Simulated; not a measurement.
# BrBeAs3, a composed functional: a self-consistent calculation at fixed positions

Program: an electronic-structure code (development build), plane waves with its own PAW datasets. The cell is a known structure type with other elements put in, at an estimated volume, with no exact symmetry. It was generated, and needn't be a real material.

## Input

Lengths are in Å, energies in eV and positions fractional. Keys for the starting density, mixing and convergence are left out.

```yaml
crystal:
  lattice:
    - [3.98369416, 0.03882222, -0.02621547]
    - [0.03882222, 3.9436965, 0.05910768]
    - [-0.02621547, 0.05910768, 4.11118038]
  atoms:
    - { symbol: Br, position: [0.494118, 0.514492, 0.497473] }
    - { symbol: Be, position: [0.009836, 0.007476, 0.994594] }
    - { symbol: As, position: [0.000118, 0.008895, 0.494193] }
    - { symbol: As, position: [0.492208, 0.002028, 0.99088] }
    - { symbol: As, position: [0.990977, 0.510876, 0.985714] }
kpoints:
  mp_grid: { grid: [5, 5, 5], shift: [0.0, 0.5, 0.5] }
magnetization:
  spin_polarized: false
scf:
  occupations: { method: fermi_dirac }
  lower_state_search: "off"
hamiltonian:
  pseudopotentials: { kind: paw }
  xc:
    exchange: { pbe: { weight: 1.0, kappa: 1.124, mu: 0.1961 } }
    correlation: pbe
basis:
  ecutwfc: 420
```

## Result

- Free energy: -17400.3230 eV per cell, -3480.0646 eV per atom (its zero depends on the PAW datasets)
- Energy extrapolated to zero smearing: -17400.2832 eV per cell
- Valence electrons: 54
- k-points at the start of the run: 63
- Spin: not polarised

Electrons near each atom are the smooth valence density's integral over a sphere (radii in Å: Br 1.40, Be 1.31, As 1.40). The spheres may overlap, only waves up to 11 Å⁻¹ are summed, and the values aren't ionic charges.

| Atom | Electrons |
|---|---|
| Br 1 | 6.31 |
| Be 2 | 4.22 |
| As 3 | 14.38 |
| As 4 | 14.46 |
| As 5 | 14.48 |

Long-wave Fourier components of the smooth valence density, as its integral over the cell times exp(-iG·r), in electrons:

| h k l | d, Å | Re | Im |
|---|---|---|---|
| 0 0 1 | 4.110 | 8.67 | 1.28 |
| 1 0 0 | 3.983 | 8.66 | -0.15 |
| 0 1 0 | 3.942 | 8.66 | 0.32 |
| 0 1 1 | 2.888 | -6.50 | 0.22 |
| 1 0 -1 | 2.879 | -6.48 | 0.10 |
| 1 0 1 | 2.841 | -6.52 | 0.15 |
| 1 1 0 | 2.830 | -6.52 | -0.99 |
| 0 1 -1 | 2.804 | -6.35 | 1.41 |
| 1 -1 0 | 2.774 | -6.42 | -0.97 |
| 1 1 1 | 2.344 | -26.0 | -1.24 |
| 1 -1 -1 | 2.332 | -26.0 | -0.68 |
| 1 1 -1 | 2.318 | -25.7 | 1.82 |
| 1 -1 1 | 2.268 | -25.0 | -3.63 |
| 0 0 2 | 2.055 | 22.9 | 2.72 |

This state isn't known to be the ground state.
